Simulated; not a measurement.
# S6Tl2As2Sn, PBE: a self-consistent calculation at fixed positions

Program: an electronic-structure code (development build), plane waves with its own PAW datasets. The cell is a crystal's, with a point defect. It was generated, and needn't be a real material.

## Input

Lengths are in Å, energies in eV and positions fractional. Keys for the starting density, mixing and convergence are left out.

```yaml
crystal:
  lattice:
    - [6.779443, 0.007922, -0.040289]
    - [-3.382861, 5.795342, -0.032788]
    - [-0.043208, -0.065549, 7.187892]
  atoms:
    - { symbol: S, position: [0.000979, 0.991543, 0.002243] }
    - { symbol: Tl, position: [0.357648, 0.674538, 0.395313] }
    - { symbol: Tl, position: [0.666044, 0.342822, 0.630449] }
    - { symbol: As, position: [0.327739, 0.675493, 0.936765] }
    - { symbol: As, position: [0.662107, 0.330321, 0.057739] }
    - { symbol: S, position: [0.162638, 0.368496, 0.759715] }
    - { symbol: S, position: [0.721301, 0.907281, 0.743111] }
    - { symbol: S, position: [0.135406, 0.793612, 0.798442] }
    - { symbol: S, position: [0.815042, 0.686252, 0.245805] }
    - { symbol: Sn, position: [0.313498, 0.122691, 0.21648] }
    - { symbol: S, position: [0.877612, 0.184832, 0.249587] }
kpoints:
  mp_grid: { grid: [3, 3, 3], shift: [0.0, 0.5, 0.0] }
magnetization:
  spin_polarized: false
scf:
  occupations: { method: cold, width: 0.0217 }
  lower_state_search: "off"
hamiltonian:
  pseudopotentials: { kind: paw }
  xc: pbe
basis:
  ecutwfc: 420
```

## Result

- Free energy: -44034.3351 eV per cell, -4003.1214 eV per atom (its zero depends on the PAW datasets)
- Energy extrapolated to zero smearing: -44034.3351 eV per cell
- Valence electrons: 106
- k-points at the start of the run: 14
- Spin: not polarised

Electrons near each atom are the smooth valence density's integral over a sphere (radii in Å: S 1.32, Tl 1.40, As 1.40, Sn 1.40). The spheres may overlap, only waves up to 11 Å⁻¹ are summed, and the values aren't ionic charges.

| Atom | Electrons |
|---|---|
| S 1 | 5.19 |
| Tl 2 | 11.13 |
| Tl 3 | 11.12 |
| As 4 | 14.26 |
| As 5 | 14.01 |
| S 6 | 5.26 |
| S 7 | 5.08 |
| S 8 | 5.40 |
| S 9 | 5.08 |
| Sn 10 | 12.39 |
| S 11 | 5.07 |

Long-wave Fourier components of the smooth valence density, as the integral over the cell of the density times exp(-iG·r), in electrons:

| h k l | d, Å | Re | Im |
|---|---|---|---|
| 0 0 1 | 7.187 | 18.2 | -5.42 |
| 1 0 0 | 5.858 | -14.8 | -5.50 |
| 1 -1 0 | 5.847 | -12.0 | -5.62 |
| 0 1 0 | 5.799 | -7.80 | -3.39 |
| 1 0 -1 | 4.585 | 4.20 | -6.79 |
| 0 1 -1 | 4.553 | 9.28 | 5.45 |
| 1 -1 -1 | 4.538 | 7.46 | 0.76 |
| 1 -1 1 | 4.533 | -11.4 | -11.0 |
| 1 0 1 | 4.498 | -2.24 | 0.36 |
| 0 1 1 | 4.473 | -5.37 | -8.59 |
| 0 0 2 | 3.593 | -3.94 | -1.72 |
| 2 -1 0 | 3.389 | 27.4 | 3.76 |
| 1 1 0 | 3.361 | 28.5 | -2.02 |
| 1 -2 0 | 3.355 | 38.5 | -1.79 |

This state isn't known to be the ground state.
